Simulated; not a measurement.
# Rb2Li2Pd2O8, PBE: a self-consistent calculation at fixed positions

Program: an electronic-structure code (development build), plane waves with its own PAW datasets. The cell is a known structure type with other elements put in, at an estimated volume. It was generated, and needn't be a real material.

## Input

Lengths are in Å, energies in eV and positions fractional. Keys for the starting density, mixing and convergence are left out.

```yaml
crystal:
  lattice:
    - [5.44290052, 0.0, 0.0]
    - [-2.72144976, 4.71369432, 0.0]
    - [0.0, 0.0, 9.19461786]
  atoms:
    - { symbol: Rb, position: [0.0, 0.0, 0.0], spin: 0.0 }
    - { symbol: Rb, position: [0.0, 0.0, 0.5], spin: 0.0 }
    - { symbol: Li, position: [0.3333, 0.6667, 0.184], spin: 0.0 }
    - { symbol: Li, position: [0.6667, 0.3333, 0.684], spin: 0.0 }
    - { symbol: Pd, position: [0.3333, 0.6667, 0.794], spin: 1.0 }
    - { symbol: Pd, position: [0.6667, 0.3333, 0.294], spin: 1.0 }
    - { symbol: O, position: [0.3333, 0.6667, 0.9721], spin: 0.0 }
    - { symbol: O, position: [0.6667, 0.3333, 0.4721], spin: 0.0 }
    - { symbol: O, position: [0.3922, 0.3537, 0.2372], spin: 0.0 }
    - { symbol: O, position: [0.6463, 0.0385, 0.2372], spin: 0.0 }
    - { symbol: O, position: [0.9615, 0.6078, 0.2372], spin: 0.0 }
    - { symbol: O, position: [0.3537, 0.3922, 0.7372], spin: 0.0 }
    - { symbol: O, position: [0.0385, 0.6463, 0.7372], spin: 0.0 }
    - { symbol: O, position: [0.6078, 0.9615, 0.7372], spin: 0.0 }
kpoints:
  mp_grid: { grid: [4, 4, 2], shift: [0.0, 0.0, 0.0] }
magnetization:
  spin_polarized: true
scf:
  occupations: { method: fermi_dirac }
hamiltonian:
  pseudopotentials: { kind: paw }
  xc: pbe
basis:
  ecutwfc: 420
```

## Result

- Free energy: -25412.6966 eV per cell, -1815.1926 eV per atom (its zero depends on the PAW datasets)
- Energy extrapolated to zero smearing: -25412.6952 eV per cell
- Valence electrons: 108
- k-points at the start of the run: 14
- Spin: collinear, with every site's spin moment under 0.01 μB

Electrons near each atom are the smooth valence density's integral over a sphere (radii in Å: Rb 1.40, Li 1.40, Pd 1.40, O 0.95). The spheres may overlap, only waves up to 11 Å⁻¹ are summed, and the values aren't ionic charges.

| Atom | Electrons |
|---|---|
| Rb 1 | 7.46 |
| Rb 2 | 7.46 |
| Li 3 | 3.58 |
| Li 4 | 3.58 |
| Pd 5 | 20.59 |
| Pd 6 | 20.59 |
| O 7 | 5.85 |
| O 8 | 5.85 |
| O 9 | 5.84 |
| O 10 | 5.85 |
| O 11 | 5.84 |
| O 12 | 5.84 |
| O 13 | 5.85 |
| O 14 | 5.84 |

Long-wave Fourier components of the smooth valence density, as its integral over the cell times exp(-iG·r), in electrons:

| h k l | d, Å | Re | Im |
|---|---|---|---|
| 0 1 0 | 4.714 | -14.0 | 0.00 |
| 1 0 0 | 4.714 | -14.0 | 0.00 |
| 1 -1 0 | 4.714 | -14.0 | 0.00 |
| 0 0 2 | 4.597 | -36.8 | 10.1 |
| 0 1 1 | 4.195 | -25.2 | 16.7 |
| 0 1 -1 | 4.195 | 25.2 | 16.7 |
| 1 0 1 | 4.195 | 25.2 | -16.7 |
| 1 0 -1 | 4.195 | -25.2 | -16.7 |
| 1 -1 1 | 4.195 | -25.2 | 16.7 |
| 1 -1 -1 | 4.195 | 25.2 | 16.7 |
| 0 1 2 | 3.291 | 20.2 | -5.84 |
| 0 1 -2 | 3.291 | 20.2 | 5.84 |
| 1 0 2 | 3.291 | 20.2 | -5.84 |
| 1 0 -2 | 3.291 | 20.2 | 5.84 |

This state isn't known to be the ground state.
